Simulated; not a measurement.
# Cd2Cu4Si2Se8, r2SCAN: a self-consistent calculation at fixed positions

Program: an electronic-structure code (development build), plane waves with its own PAW datasets. The cell is a known structure type with other elements put in, at an estimated volume. It was generated, and needn't be a real material.

## Input

Lengths are in Å, energies in eV and positions fractional. Keys for the starting density, mixing and convergence are left out.

```yaml
crystal:
  lattice:
    - [7.859487, 0.0, 0.0]
    - [0.0, 6.694468, 0.0]
    - [0.0, 0.0, 6.455353]
  atoms:
    - { symbol: Cd, position: [0.0, 0.34757, 0.87283] }
    - { symbol: Cd, position: [0.5, 0.65243, 0.37283] }
    - { symbol: Cu, position: [0.24779, 0.17667, 0.36705] }
    - { symbol: Cu, position: [0.25221, 0.82333, 0.86705] }
    - { symbol: Cu, position: [0.75221, 0.17667, 0.36705] }
    - { symbol: Cu, position: [0.74779, 0.82333, 0.86705] }
    - { symbol: Si, position: [0.0, 0.68042, 0.3742] }
    - { symbol: Si, position: [0.5, 0.31958, 0.8742] }
    - { symbol: Se, position: [0.0, 0.3642, 0.468] }
    - { symbol: Se, position: [0.5, 0.6358, 0.968] }
    - { symbol: Se, position: [0.0, 0.7045, 0.0337] }
    - { symbol: Se, position: [0.5, 0.2955, 0.5337] }
    - { symbol: Se, position: [0.27593, 0.16155, 0.9983] }
    - { symbol: Se, position: [0.22407, 0.83845, 0.4983] }
    - { symbol: Se, position: [0.72407, 0.16155, 0.9983] }
    - { symbol: Se, position: [0.77593, 0.83845, 0.4983] }
kpoints:
  mp_grid: { grid: [3, 3, 3], shift: [0.5, 0.5, 0.5] }
magnetization:
  spin_polarized: false
scf:
  occupations: { method: fermi_dirac }
  lower_state_search: "off"
hamiltonian:
  pseudopotentials: { kind: paw }
  xc: r2scan
basis:
  ecutwfc: 500
```

## Result

- Free energy: -88171.5043 eV per cell, -5510.7190 eV per atom (its zero depends on the PAW datasets)
- Energy extrapolated to zero smearing: -88171.5043 eV per cell
- Valence electrons: 252
- k-points at the start of the run: 8
- Spin: not polarised

Electrons near each atom are the smooth valence density's integral over a sphere (radii in Å: Cd 1.40, Cu 1.40, Si 1.40, Se 1.40). The spheres may overlap, only waves up to 11 Å⁻¹ are summed, and the values aren't ionic charges.

| Atom | Electrons |
|---|---|
| Cd 1 | 18.76 |
| Cd 2 | 18.76 |
| Cu 3 | 18.66 |
| Cu 4 | 18.66 |
| Cu 5 | 18.66 |
| Cu 6 | 18.66 |
| Si 7 | 4.01 |
| Si 8 | 4.01 |
| Se 9 | 15.35 |
| Se 10 | 15.35 |
| Se 11 | 15.34 |
| Se 12 | 15.34 |
| Se 13 | 15.32 |
| Se 14 | 15.32 |
| Se 15 | 15.32 |
| Se 16 | 15.32 |

Long-wave Fourier components of the smooth valence density, as its integral over the cell times exp(-iG·r), in electrons:

| h k l | d, Å | Re | Im |
|---|---|---|---|
| 0 1 0 | 6.694 | 11.7 | 0.00 |
| 1 1 0 | 5.096 | 0.00 | -11.0 |
| 1 -1 0 | 5.096 | 0.00 | 11.0 |
| 1 0 1 | 4.988 | 10.7 | 8.84 |
| 1 0 -1 | 4.988 | 10.7 | -8.84 |
| 0 1 1 | 4.647 | -20.5 | 18.1 |
| 0 1 -1 | 4.647 | 20.5 | 18.1 |
| 1 1 1 | 4.000 | -6.78 | -7.31 |
| 1 1 -1 | 4.000 | -6.78 | 7.31 |
| 1 -1 1 | 4.000 | -6.78 | -7.31 |
| 1 -1 -1 | 4.000 | -6.78 | 7.31 |
| 2 0 0 | 3.930 | -27.4 | 0.00 |
| 2 1 0 | 3.389 | -90.5 | 0.00 |
| 2 -1 0 | 3.389 | -90.5 | 0.00 |

This state isn't known to be the ground state.
